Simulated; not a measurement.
# MnCrSbZn, PBE: a self-consistent calculation at fixed positions

Program: an electronic-structure code (development build), plane waves with its own PAW datasets. The cell is a known structure type with other elements put in, at an estimated volume, with no exact symmetry. It was generated, and needn't be a real material.

## Input

Lengths are in Å, energies in eV and positions fractional. Keys for the starting density, mixing and convergence are left out.

```yaml
crystal:
  lattice:
    - [-0.00514714, 3.34038753, 3.23044304]
    - [3.20405246, 0.17086079, 3.3087566]
    - [3.0851662, 3.40715115, -0.08645791]
  atoms:
    - { symbol: Mn, position: [0.982609301, 0.009565747, 0.028479475], spin: 3.88, spin_axis: [0.0, 0.0, 1.0] }
    - { symbol: Cr, position: [0.255614239, 0.260397405, 0.230395288], spin: 2.58, spin_axis: [0.93989, 0.0, 0.34147] }
    - { symbol: Sb, position: [0.521741901, 0.471348552, 0.504039643] }
    - { symbol: Zn, position: [0.743206512, 0.737457328, 0.76745482] }
kpoints:
  mp_grid: { grid: [5, 5, 5], shift: [0.5, 0.0, 0.5] }
magnetization:
  noncollinear: true
  spin_orbit: false
scf:
  occupations: { method: fermi_dirac }
hamiltonian:
  pseudopotentials: { kind: paw }
  xc: pbe
basis:
  ecutwfc: 420
```

## Result

The moments were held by a constraint that the input above leaves out: spin_locking {"lock_directions": true}.

- Free energy: -17078.1812 eV per cell, -4269.5453 eV per atom (its zero depends on the PAW datasets)
- Energy extrapolated to zero smearing: -17078.1258 eV per cell
- Valence electrons: 56
- k-points at the start of the run: 63
- Spin: spinor wavefunctions
- Total spin moment of the cell: about (3.0, 0.0, 4.5) μB

Electrons near each atom are the smooth valence density's integral over a sphere (radii in Å: Mn 1.40, Cr 1.40, Sb 1.40, Zn 1.40). The spheres may overlap, only waves up to 11 Å⁻¹ are summed, and the values aren't ionic charges. The spin moments are the program's own, under a smooth weight round each atom that overlaps its neighbours', so an atom can show some of a neighbour's spin and they needn't add up to the total.

| Atom | Electrons | Spin moment (x, y, z), μB |
|---|---|---|
| Mn 1 | 14.17 | 0.03, 0.00, 3.13 |
| Cr 2 | 13.23 | 2.51, 0.00, 0.92 |
| Sb 3 | 13.19 | 0.00, 0.00, -0.01 |
| Zn 4 | 11.29 | 0.01, 0.00, -0.02 |

Long-wave Fourier components of the smooth valence density, as its integral over the cell times exp(-iG·r), in electrons:

| h k l | d, Å | Re | Im |
|---|---|---|---|
| 1 1 1 | 3.784 | 1.02 | -0.42 |
| 0 0 1 | 3.766 | 3.44 | -3.11 |
| 0 1 0 | 3.759 | -0.04 | -3.89 |
| 1 0 0 | 3.694 | 0.53 | 1.41 |
| 1 1 0 | 3.313 | 1.78 | 0.90 |
| 1 0 1 | 3.289 | 1.58 | -2.61 |
| 0 1 1 | 3.148 | 1.16 | -1.43 |
| 0 1 -1 | 2.346 | 30.2 | 2.34 |
| 2 1 1 | 2.323 | 30.3 | -0.69 |
| 1 2 1 | 2.301 | 29.8 | 0.04 |
| 1 1 2 | 2.296 | 29.6 | -2.24 |
| 1 0 -1 | 2.264 | 29.1 | 1.55 |
| 1 -1 0 | 2.253 | 29.1 | -0.68 |
| 1 2 0 | 1.998 | 4.18 | -1.06 |
